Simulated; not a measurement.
# TmPd3, PBE: a self-consistent calculation at fixed positions

Program: an electronic-structure code (development build), plane waves with its own PAW datasets. The cell matches entry 1522421 of the Crystallography Open Database, at 1.012 times its volume per atom.

## Input

Lengths are in Å, energies in eV and positions fractional. Keys for the starting density, mixing and convergence are left out.

```yaml
crystal:
  lattice:
    - [4.07083597, 0.0, 0.0]
    - [0.0, 4.07083597, 0.0]
    - [0.0, 0.0, 4.07083597]
  atoms:
    - { symbol: Tm, position: [0.0, 0.0, 0.0] }
    - { symbol: Pd, position: [0.0, 0.5, 0.5] }
    - { symbol: Pd, position: [0.5, 0.0, 0.5] }
    - { symbol: Pd, position: [0.5, 0.5, 0.0] }
kpoints:
  mp_grid: { grid: [5, 5, 5], shift: [0.5, 0.5, 0.5] }
magnetization:
  spin_polarized: true
scf:
  occupations: { method: fermi_dirac, width: 0.1036 }
hamiltonian:
  pseudopotentials: { kind: paw }
  xc: pbe
basis:
  ecutwfc: 420
```

## Result

- Free energy: -33833.0312 eV per cell, -8458.2578 eV per atom (its zero depends on the PAW datasets)
- Energy extrapolated to zero smearing: -33832.8931 eV per cell
- Valence electrons: 77
- k-points at the start of the run: 63 (the crystal's symmetry wasn't imposed)
- Spin: collinear
- Total spin moment of the cell: about 1.7 μB

Electrons near each atom are the smooth valence density's integral over a sphere (radii in Å: Tm 1.40, Pd 1.40). The spheres may overlap, only waves up to 11 Å⁻¹ are summed, and the values aren't ionic charges. The spin moments are the program's own, from other spheres that don't overlap.

| Atom | Electrons | Spin moment, μB |
|---|---|---|
| Tm 1 | 21.03 | 1.60 |
| Pd 2 | 17.31 | 0.03 |
| Pd 3 | 17.31 | 0.03 |
| Pd 4 | 17.31 | 0.03 |

Long-wave Fourier components of the smooth valence density, as its integral over the cell times exp(-iG·r), in electrons:

| h k l | d, Å | Re | Im |
|---|---|---|---|
| 0 0 1 | 4.071 | 4.10 | 0.00 |
| 0 1 0 | 4.071 | 4.10 | 0.00 |
| 1 0 0 | 4.071 | 4.10 | 0.00 |
| 0 1 1 | 2.878 | 4.05 | 0.00 |
| 0 1 -1 | 2.878 | 4.05 | 0.00 |
| 1 0 1 | 2.878 | 4.05 | 0.00 |
| 1 0 -1 | 2.878 | 4.05 | 0.00 |
| 1 1 0 | 2.878 | 4.05 | 0.00 |
| 1 -1 0 | 2.878 | 4.05 | 0.00 |
| 1 1 1 | 2.350 | 40.8 | 0.00 |
| 1 1 -1 | 2.350 | 40.8 | 0.00 |
| 1 -1 1 | 2.350 | 40.8 | 0.00 |
| 1 -1 -1 | 2.350 | 40.8 | 0.00 |
| 0 0 2 | 2.035 | 34.5 | 0.00 |

This state isn't known to be the ground state. An open f shell has many self-consistent states, and a run often ends in a higher one.
